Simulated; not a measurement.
# Cd2I4, PBE: a self-consistent calculation at fixed positions

Program: an electronic-structure code (development build), plane waves with its own PAW datasets. The cell is strained, with displaced atoms. It was generated, and needn't be a real material.

## Input

Lengths are in Å, energies in eV and positions fractional. Keys for the starting density, mixing and convergence are left out.

```yaml
crystal:
  lattice:
    - [6.226837, 3.708575, 0.015283]
    - [-2.106441, 3.761971, -0.002737]
    - [0.014562, 0.0033, 6.867526]
  atoms:
    - { symbol: Cd, position: [0.009854, 0.974931, 0.001547] }
    - { symbol: Cd, position: [0.496779, 0.432681, 0.976407] }
    - { symbol: I, position: [0.178146, 0.474657, 0.174384] }
    - { symbol: I, position: [0.612671, 0.103331, 0.212081] }
    - { symbol: I, position: [0.344463, 0.996142, 0.804276] }
    - { symbol: I, position: [0.878145, 0.459646, 0.660055] }
kpoints:
  mp_grid: { grid: [3, 4, 3], shift: [0.0, 0.0, 0.5] }
magnetization:
  spin_polarized: false
scf:
  occupations: { method: fermi_dirac }
  lower_state_search: "off"
hamiltonian:
  pseudopotentials: { kind: paw }
  xc: pbe
basis:
  ecutwfc: 420
```

## Result

- Free energy: -46560.0696 eV per cell, -7760.0116 eV per atom (its zero depends on the PAW datasets)
- Energy extrapolated to zero smearing: -46560.0695 eV per cell
- Valence electrons: 108
- k-points at the start of the run: 19
- Spin: not polarised

Electrons near each atom are the smooth valence density's integral over a sphere (radii in Å: Cd 1.40, I 1.40). The spheres may overlap, only waves up to 11 Å⁻¹ are summed, and the values aren't ionic charges.

| Atom | Electrons |
|---|---|
| Cd 1 | 18.65 |
| Cd 2 | 19.16 |
| I 3 | 15.24 |
| I 4 | 15.32 |
| I 5 | 15.28 |
| I 6 | 15.05 |

Long-wave Fourier components of the smooth valence density, as its integral over the cell times exp(-iG·r), in electrons:

| h k l | d, Å | Re | Im |
|---|---|---|---|
| 1 0 0 | 7.245 | -2.46 | -7.32 |
| 0 0 1 | 6.867 | 43.6 | 1.50 |
| 1 0 1 | 4.995 | -7.13 | -10.5 |
| 1 0 -1 | 4.974 | -7.89 | -17.3 |
| 0 1 0 | 4.310 | -0.87 | -16.9 |
| 1 1 0 | 3.748 | 6.76 | 9.18 |
| 1 -1 0 | 3.661 | -3.83 | -12.6 |
| 0 1 -1 | 3.653 | 13.6 | -5.14 |
| 0 1 1 | 3.648 | 2.79 | -4.12 |
| 2 0 0 | 3.623 | 20.4 | 0.51 |
| 0 0 2 | 3.434 | -1.52 | -13.5 |
| 1 1 1 | 3.292 | 58.4 | 15.0 |
| 1 1 -1 | 3.289 | -9.53 | 16.8 |
| 1 -1 1 | 3.235 | 48.7 | -2.60 |

This state isn't known to be the ground state.
